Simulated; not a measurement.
# Tl8La2, PBE: a self-consistent calculation at fixed positions

Program: an electronic-structure code (development build), plane waves with its own PAW datasets. The cell is a known structure type with other elements put in, then strained and with its atoms displaced. It was generated, and needn't be a real material.

## Input

Lengths are in Å, energies in eV and positions fractional. Keys for the starting density, mixing and convergence are left out.

```yaml
crystal:
  lattice:
    - [0.037362, 5.29556, 0.015236]
    - [6.134671, -2.604462, -0.015912]
    - [-1.607743, 2.60967, -9.453513]
  atoms:
    - { symbol: Tl, position: [0.386615, 0.240119, 0.43873] }
    - { symbol: Tl, position: [0.609862, 0.745447, 0.543862] }
    - { symbol: Tl, position: [0.165217, 0.269552, 0.954616] }
    - { symbol: Tl, position: [0.868025, 0.754008, 0.036069] }
    - { symbol: Tl, position: [0.149485, 0.929459, 0.685425] }
    - { symbol: Tl, position: [0.895487, 0.059303, 0.323935] }
    - { symbol: Tl, position: [0.544951, 0.203623, 0.102431] }
    - { symbol: Tl, position: [0.444393, 0.764502, 0.873376] }
    - { symbol: La, position: [0.194232, 0.636457, 0.286642] }
    - { symbol: La, position: [0.78547, 0.326039, 0.712423] }
kpoints:
  mp_grid: { grid: [4, 3, 2], shift: [0.0, 0.5, 0.5] }
magnetization:
  spin_polarized: false
scf:
  occupations: { method: cold, width: 0.0226 }
  lower_state_search: "off"
hamiltonian:
  pseudopotentials: { kind: paw }
  xc: pbe
basis:
  ecutwfc: 420
```

## Result

- Free energy: -104054.2016 eV per cell, -10405.4202 eV per atom (its zero depends on the PAW datasets)
- Energy extrapolated to zero smearing: -104054.2012 eV per cell
- Valence electrons: 126
- k-points at the start of the run: 12
- Spin: not polarised

Electrons near each atom are the smooth valence density's integral over a sphere (radii in Å: Tl 1.40, La 1.40). The spheres may overlap, only waves up to 11 Å⁻¹ are summed, and the values aren't ionic charges.

| Atom | Electrons |
|---|---|
| Tl 1 | 11.34 |
| Tl 2 | 11.34 |
| Tl 3 | 11.33 |
| Tl 4 | 11.29 |
| Tl 5 | 11.33 |
| Tl 6 | 11.35 |
| Tl 7 | 11.29 |
| Tl 8 | 11.30 |
| La 9 | 8.10 |
| La 10 | 8.11 |

Long-wave Fourier components of the smooth valence density, as its integral over the cell times exp(-iG·r), in electrons:

| h k l | d, Å | Re | Im |
|---|---|---|---|
| 0 0 1 | 9.463 | 3.99 | 1.10 |
| 0 1 0 | 6.065 | 14.4 | 0.12 |
| 0 1 -1 | 5.548 | 5.96 | -0.24 |
| 1 0 0 | 4.807 | -4.69 | -3.71 |
| 0 1 1 | 4.756 | -14.4 | -1.15 |
| 1 -1 1 | 4.751 | -3.17 | -3.70 |
| 0 0 2 | 4.732 | 10.2 | 3.78 |
| 1 0 1 | 4.641 | 8.64 | -3.67 |
| 1 -1 0 | 4.612 | 12.0 | -0.79 |
| 0 1 -2 | 4.078 | -8.11 | 0.69 |
| 1 0 -1 | 4.002 | 0.17 | 1.62 |
| 1 -1 2 | 3.955 | -0.88 | 3.57 |
| 1 0 2 | 3.729 | 0.35 | 2.93 |
| 1 -1 -1 | 3.726 | -4.53 | 1.63 |

This state isn't known to be the ground state.
